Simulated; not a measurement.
# O2RbTb, a composed functional: a self-consistent calculation at fixed positions

Program: an electronic-structure code (development build), plane waves with its own PAW datasets. The cell is a known structure type with other elements put in, at an estimated volume. It was generated, and needn't be a real material.

## Input

Lengths are in Å, energies in eV and positions fractional. Keys for the starting density, mixing and convergence are left out.

```yaml
crystal:
  lattice:
    - [1.768593, 3.063291, 0.0]
    - [-1.768593, 3.063291, 0.0]
    - [0.0, -2.042191, 6.411869]
  atoms:
    - { symbol: O, position: [0.22, 0.22, 0.66] }
    - { symbol: O, position: [0.78, 0.78, 0.34] }
    - { symbol: Rb, position: [0.0, 0.0, 0.0] }
    - { symbol: Tb, position: [0.5, 0.5, 0.5], spin: 6.0 }
kpoints:
  mp_grid: { grid: [4, 4, 2], shift: [0, 0, 0] }
magnetization:
  spin_polarized: true
scf:
  occupations: { method: methfessel_paxton, width: 0.063 }
hamiltonian:
  pseudopotentials: { kind: paw }
  xc:
    exchange: pbe
    correlation: pbe
    exx: { coeff: 0.137, omega: 0.119 }
basis:
  ecutwfc: 420
```

## Result

The hybrid ran on the mesh above. Its free energy and density were then corrected to a 6×6×3 mesh, by adding the change that a PBE run showed between the two meshes.

- Free energy: -14353.5326 eV per cell, -3588.3832 eV per atom (its zero depends on the PAW datasets)
- Valence electrons: 40
- k-points at the start of the run: 14
- Spin: collinear
- Total spin moment of the cell: about 6.0 μB

Electrons near each atom are the smooth valence density's integral over a sphere (radii in Å: O 0.95, Rb 1.40, Tb 1.40). The spheres may overlap, only waves up to 11 Å⁻¹ are summed, and the values aren't ionic charges. The spin moments are the program's own, from other spheres that don't overlap.

| Atom | Electrons | Spin moment, μB |
|---|---|---|
| O 1 | 5.71 | 0.01 |
| O 2 | 5.71 | 0.01 |
| Rb 3 | 7.51 | 0.00 |
| Tb 4 | 16.93 | 5.88 |

Long-wave Fourier components of the smooth valence density, as its integral over the cell times exp(-iG·r), in electrons:

| h k l | d, Å | Re | Im |
|---|---|---|---|
| 0 0 1 | 6.412 | -15.5 | 0.00 |
| 0 0 2 | 3.206 | 12.5 | 0.00 |
| 0 1 0 | 3.025 | -5.62 | 0.00 |
| 1 0 0 | 3.025 | -5.62 | 0.00 |
| 1 1 -1 | 3.025 | -5.62 | 0.00 |
| 0 1 -1 | 2.919 | 6.89 | 0.00 |
| 1 0 -1 | 2.919 | 6.89 | 0.00 |
| 1 1 0 | 2.919 | 6.89 | 0.00 |
| 1 0 1 | 2.584 | 19.6 | 0.00 |
| 1 1 -2 | 2.584 | 19.6 | 0.00 |
| 0 1 1 | 2.584 | 19.6 | 0.00 |
| 0 1 -2 | 2.396 | -0.48 | 0.00 |
| 1 0 -2 | 2.396 | -0.48 | 0.00 |
| 1 1 1 | 2.396 | -0.48 | 0.00 |

This state isn't known to be the ground state. An open f shell has many self-consistent states, and a run often ends in a higher one.
